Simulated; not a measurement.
# Te2SbHo, r2SCAN: a self-consistent calculation at fixed positions

Program: an electronic-structure code (development build), plane waves with its own PAW datasets. The cell is a known structure type with other elements put in, at an estimated volume. It was generated, and needn't be a real material.

## Input

Lengths are in Å, energies in eV and positions fractional. Keys for the starting density, mixing and convergence are left out.

```yaml
crystal:
  lattice:
    - [4.42200251, 0.0, 0.0]
    - [0.0, 4.42200251, 0.0]
    - [0.0, 0.0, 6.25366236]
  atoms:
    - { symbol: Te, position: [0.0, 0.0, 0.0] }
    - { symbol: Te, position: [0.5, 0.5, 0.5] }
    - { symbol: Sb, position: [0.0, 0.0, 0.5] }
    - { symbol: Ho, position: [0.5, 0.5, 0.0] }
kpoints:
  mp_grid: { grid: [4, 4, 3], shift: [0.5, 0.5, 0.5] }
magnetization:
  spin_polarized: false
scf:
  occupations: { method: fermi_dirac }
  lower_state_search: standard
hamiltonian:
  pseudopotentials: { kind: paw }
  xc: r2scan
basis:
  ecutwfc: 500
```

## Result

- Free energy: -31820.3122 eV per cell, -7955.0780 eV per atom (its zero depends on the PAW datasets)
- Energy extrapolated to zero smearing: -31820.0890 eV per cell
- Valence electrons: 68
- k-points at the start of the run: 24 (the crystal's symmetry wasn't imposed)
- Spin: not polarised

Electrons near each atom are the smooth valence density's integral over a sphere (radii in Å: Te 1.40, Sb 1.40, Ho 1.40). The spheres may overlap, only waves up to 11 Å⁻¹ are summed, and the values aren't ionic charges.

| Atom | Electrons |
|---|---|
| Te 1 | 14.25 |
| Te 2 | 14.15 |
| Sb 3 | 12.97 |
| Ho 4 | 18.86 |

Long-wave Fourier components of the smooth valence density, as its integral over the cell times exp(-iG·r), in electrons:

| h k l | d, Å | Re | Im |
|---|---|---|---|
| 0 0 1 | 6.254 | 5.49 | 0.00 |
| 0 1 0 | 4.422 | -5.14 | 0.00 |
| 1 0 0 | 4.422 | -5.14 | 0.00 |
| 0 1 1 | 3.611 | -3.52 | 0.00 |
| 0 1 -1 | 3.611 | -3.52 | 0.00 |
| 1 0 1 | 3.611 | -3.52 | 0.00 |
| 1 0 -1 | 3.611 | -3.52 | 0.00 |
| 0 0 2 | 3.127 | 42.6 | 0.00 |
| 1 1 0 | 3.127 | 42.6 | 0.00 |
| 1 -1 0 | 3.127 | 42.6 | 0.00 |
| 1 1 1 | 2.797 | 4.61 | 0.00 |
| 1 1 -1 | 2.797 | 4.61 | 0.00 |
| 1 -1 1 | 2.797 | 4.61 | 0.00 |
| 1 -1 -1 | 2.797 | 4.61 | 0.00 |

This state isn't known to be the ground state.
